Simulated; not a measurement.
# In3Ag6Tm3, LDA: a self-consistent calculation at fixed positions

Program: an electronic-structure code (development build), plane waves with its own PAW datasets. The cell is a slab in vacuum. It was generated, and needn't be a real material.

## Input

Lengths are in Å, energies in eV and positions fractional. Keys for the starting density, mixing and convergence are left out.

```yaml
crystal:
  lattice:
    - [4.937084, 0.0, 0.0]
    - [2.437497, 4.289881, 0.0]
    - [0.0, 0.0, 28.14429269]
  atoms:
    - { symbol: In, position: [0.276336, 0.308583, 0.41167681] }
    - { symbol: In, position: [0.623918, 0.651542, 0.55159449] }
    - { symbol: In, position: [0.940766, 0.96819, 0.69798495] }
    - { symbol: Ag, position: [0.289118, 0.285042, 0.30201505] }
    - { symbol: Ag, position: [0.627034, 0.623516, 0.44496399] }
    - { symbol: Ag, position: [0.94315, 0.980114, 0.58987605] }
    - { symbol: Ag, position: [0.941265, 0.960031, 0.37340739] }
    - { symbol: Ag, position: [0.279183, 0.301321, 0.51687583] }
    - { symbol: Ag, position: [0.600652, 0.642711, 0.66152733] }
    - { symbol: Tm, position: [0.620866, 0.628469, 0.33504491] }
    - { symbol: Tm, position: [0.941781, 0.975474, 0.47939053] }
    - { symbol: Tm, position: [0.272056, 0.336299, 0.62742528] }
kpoints:
  mp_grid: { grid: [4, 4, 1], shift: [0.5, 0.5, 0.0] }
magnetization:
  spin_polarized: false
scf:
  occupations: { method: fermi_dirac }
  lower_state_search: "off"
hamiltonian:
  pseudopotentials: { kind: paw }
  xc: lda
efield:
  axis: 3
  dipole_correction: true
  amplitude: -0.233
basis:
  ecutwfc: 420
```

## Result

- Free energy: -99167.3954 eV per cell, -8263.9496 eV per atom (its zero depends on the PAW datasets)
- Energy extrapolated to zero smearing: -99166.7563 eV per cell
- Valence electrons: 222
- k-points at the start of the run: 8
- Spin: not polarised

Electrons near each atom are the smooth valence density's integral over a sphere (radii in Å: In 1.40, Ag 1.40, Tm 1.40). The spheres may overlap, only waves up to 11 Å⁻¹ are summed, and the values aren't ionic charges.

| Atom | Electrons |
|---|---|
| In 1 | 11.47 |
| In 2 | 11.46 |
| In 3 | 11.35 |
| Ag 4 | 17.99 |
| Ag 5 | 18.12 |
| Ag 6 | 18.09 |
| Ag 7 | 18.07 |
| Ag 8 | 18.11 |
| Ag 9 | 18.06 |
| Tm 10 | 20.85 |
| Tm 11 | 20.91 |
| Tm 12 | 20.88 |

Long-wave Fourier components of the smooth valence density, as the integral over the cell of the density times exp(-iG·r), in electrons:

| h k l | d, Å | Re | Im |
|---|---|---|---|
| 0 0 1 | 28.144 | -159 | -6.26 |
| 0 0 2 | 14.072 | 33.0 | 3.36 |
| 0 0 3 | 9.381 | 44.2 | 4.32 |
| 0 0 4 | 7.036 | -30.4 | -4.03 |
| 0 0 5 | 5.629 | -19.4 | -8.11 |
| 0 0 6 | 4.691 | 37.0 | 20.8 |
| 1 0 0 | 4.293 | 0.93 | 2.79 |
| 0 1 0 | 4.290 | -2.32 | 0.06 |
| 1 1 0 | 4.266 | -0.44 | 2.68 |
| 1 0 1 | 4.244 | -6.05 | 4.80 |
| 1 0 -1 | 4.244 | -4.20 | -11.8 |
| 0 1 1 | 4.241 | -5.08 | 5.93 |
| 0 1 -1 | 4.241 | 1.58 | -6.83 |
| 1 1 1 | 4.218 | -8.99 | 5.49 |

This state isn't known to be the ground state. Spin polarisation was switched off, and a magnetic state may lie much lower.
